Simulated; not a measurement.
# Ti3Gd3Pt3, PBE: a self-consistent calculation at fixed positions

Program: an electronic-structure code (development build), plane waves with its own PAW datasets. The cell is a known structure type with other elements put in, at an estimated volume. It was generated, and needn't be a real material.

## Input

Lengths are in Å, energies in eV and positions fractional. Keys for the starting density, mixing and convergence are left out.

```yaml
crystal:
  lattice:
    - [7.29267715, 0.0, 0.0]
    - [-3.64633858, 6.31564639, 0.0]
    - [0.0, 0.0, 4.04180272]
  atoms:
    - { symbol: Ti, position: [0.7553, 0.0, 0.5] }
    - { symbol: Ti, position: [0.2447, 0.2447, 0.5] }
    - { symbol: Ti, position: [0.0, 0.7553, 0.5] }
    - { symbol: Gd, position: [0.41136, 0.0, 0.0] }
    - { symbol: Gd, position: [0.58864, 0.58864, 0.0] }
    - { symbol: Gd, position: [0.0, 0.41136, 0.0] }
    - { symbol: Pt, position: [0.0, 0.0, 0.0] }
    - { symbol: Pt, position: [0.3333, 0.6667, 0.5] }
    - { symbol: Pt, position: [0.6667, 0.3333, 0.5] }
kpoints:
  mp_grid: { grid: [3, 3, 5], shift: [0.0, 0.0, 0.5] }
magnetization:
  spin_polarized: true
scf:
  occupations: { method: fermi_dirac }
hamiltonian:
  pseudopotentials: { kind: paw }
  xc: pbe
basis:
  ecutwfc: 420
```

## Result

- Free energy: -73071.1054 eV per cell, -8119.0117 eV per atom (its zero depends on the PAW datasets)
- Energy extrapolated to zero smearing: -73070.8669 eV per cell
- Valence electrons: 144
- k-points at the start of the run: 12
- Spin: collinear
- Total spin moment of the cell: about 23.7 μB

Electrons near each atom are the smooth valence density's integral over a sphere (radii in Å: Ti 1.40, Gd 1.40, Pt 1.40). The spheres may overlap, only waves up to 11 Å⁻¹ are summed, and the values aren't ionic charges. The spin moments are the program's own, from other spheres that don't overlap.

| Atom | Electrons | Spin moment, μB |
|---|---|---|
| Ti 1 | 10.85 | 0.38 |
| Ti 2 | 10.85 | 0.38 |
| Ti 3 | 10.85 | 0.38 |
| Gd 4 | 15.82 | 7.06 |
| Gd 5 | 15.82 | 7.06 |
| Gd 6 | 15.82 | 7.06 |
| Pt 7 | 17.17 | 0.01 |
| Pt 8 | 17.08 | 0.02 |
| Pt 9 | 17.08 | 0.02 |

Long-wave Fourier components of the smooth valence density, as its integral over the cell times exp(-iG·r), in electrons:

| h k l | d, Å | Re | Im |
|---|---|---|---|
| 0 1 0 | 6.316 | 0.40 | 0.00 |
| 1 0 0 | 6.316 | 0.40 | 0.00 |
| 1 -1 0 | 6.316 | 0.38 | 0.00 |
| 0 0 1 | 4.042 | -1.60 | 0.00 |
| 1 1 0 | 3.646 | 15.2 | -7.62 |
| 1 -2 0 | 3.646 | 15.2 | -7.62 |
| 2 -1 0 | 3.646 | 15.2 | 7.62 |
| 0 1 1 | 3.404 | 7.62 | 0.00 |
| 0 1 -1 | 3.404 | 7.62 | 0.00 |
| 1 0 1 | 3.404 | 7.62 | 0.00 |
| 1 0 -1 | 3.404 | 7.62 | 0.00 |
| 1 -1 1 | 3.404 | 7.63 | 0.00 |
| 1 -1 -1 | 3.404 | 7.63 | 0.00 |
| 0 2 0 | 3.158 | 13.0 | 0.00 |

This state isn't known to be the ground state.
